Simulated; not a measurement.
# Si2Re2PrP, HSE06: a self-consistent calculation at fixed positions

Program: an electronic-structure code (development build), plane waves with its own PAW datasets. The cell is a known structure type with other elements put in, at an estimated volume. It was generated, and needn't be a real material.

## Input

Lengths are in Å, energies in eV and positions fractional. Keys for the starting density, mixing and convergence are left out.

```yaml
crystal:
  lattice:
    - [4.37961451, 0.0, 0.0]
    - [0.0, 4.37961451, 0.0]
    - [0.0, 0.0, 5.62202472]
  atoms:
    - { symbol: Si, position: [0.5, 0.5, 0.2788] }
    - { symbol: Si, position: [0.5, 0.5, 0.7212] }
    - { symbol: Re, position: [0.0, 0.5, 0.0] }
    - { symbol: Re, position: [0.5, 0.0, 0.0] }
    - { symbol: Pr, position: [0.0, 0.0, 0.5] }
    - { symbol: P, position: [0.0, 0.0, 0.0] }
kpoints:
  mp_grid: { grid: [3, 3, 2], shift: [0, 0, 0] }
magnetization:
  spin_polarized: false
scf:
  occupations: { method: gaussian, width: 0.0268 }
hamiltonian:
  pseudopotentials: { kind: paw }
  xc: hse06
basis:
  ecutwfc: 420
```

## Result

The hybrid ran on the mesh above. Its free energy and density were then corrected to a 4×4×3 mesh, by adding the change that a PBE run showed between the two meshes.

- Free energy: -30704.4562 eV per cell, -5117.4094 eV per atom (its zero depends on the PAW datasets)
- Valence electrons: 56
- Spin: not polarised

Electrons near each atom are the smooth valence density's integral over a sphere (radii in Å: Si 1.40, Re 1.40, Pr 1.40, P 1.39). The spheres may overlap, only waves up to 11 Å⁻¹ are summed, and the values aren't ionic charges.

| Atom | Electrons |
|---|---|
| Si 1 | 3.37 |
| Si 2 | 3.37 |
| Re 3 | 14.04 |
| Re 4 | 14.03 |
| Pr 5 | 10.35 |
| P 6 | 6.19 |

Long-wave Fourier components of the smooth valence density, as its integral over the cell times exp(-iG·r), in electrons:

| h k l | d, Å | Re | Im |
|---|---|---|---|
| 0 0 1 | 5.622 | 17.8 | 0.00 |
| 0 1 0 | 4.380 | 7.07 | 0.00 |
| 1 0 0 | 4.380 | 7.09 | 0.00 |
| 0 1 1 | 3.455 | -3.74 | 0.00 |
| 0 1 -1 | 3.455 | -3.74 | 0.00 |
| 1 0 1 | 3.455 | -3.74 | 0.00 |
| 1 0 -1 | 3.455 | -3.74 | 0.00 |
| 1 1 0 | 3.097 | -7.22 | 0.00 |
| 1 -1 0 | 3.097 | -7.22 | 0.00 |
| 0 0 2 | 2.811 | 20.0 | 0.00 |
| 1 1 1 | 2.712 | -18.2 | 0.00 |
| 1 1 -1 | 2.712 | -18.2 | 0.00 |
| 1 -1 1 | 2.712 | -18.2 | 0.00 |
| 1 -1 -1 | 2.712 | -18.2 | 0.00 |

A later search on this cell and these settings reached a state 55 meV per atom lower, so the state above isn't the ground state.
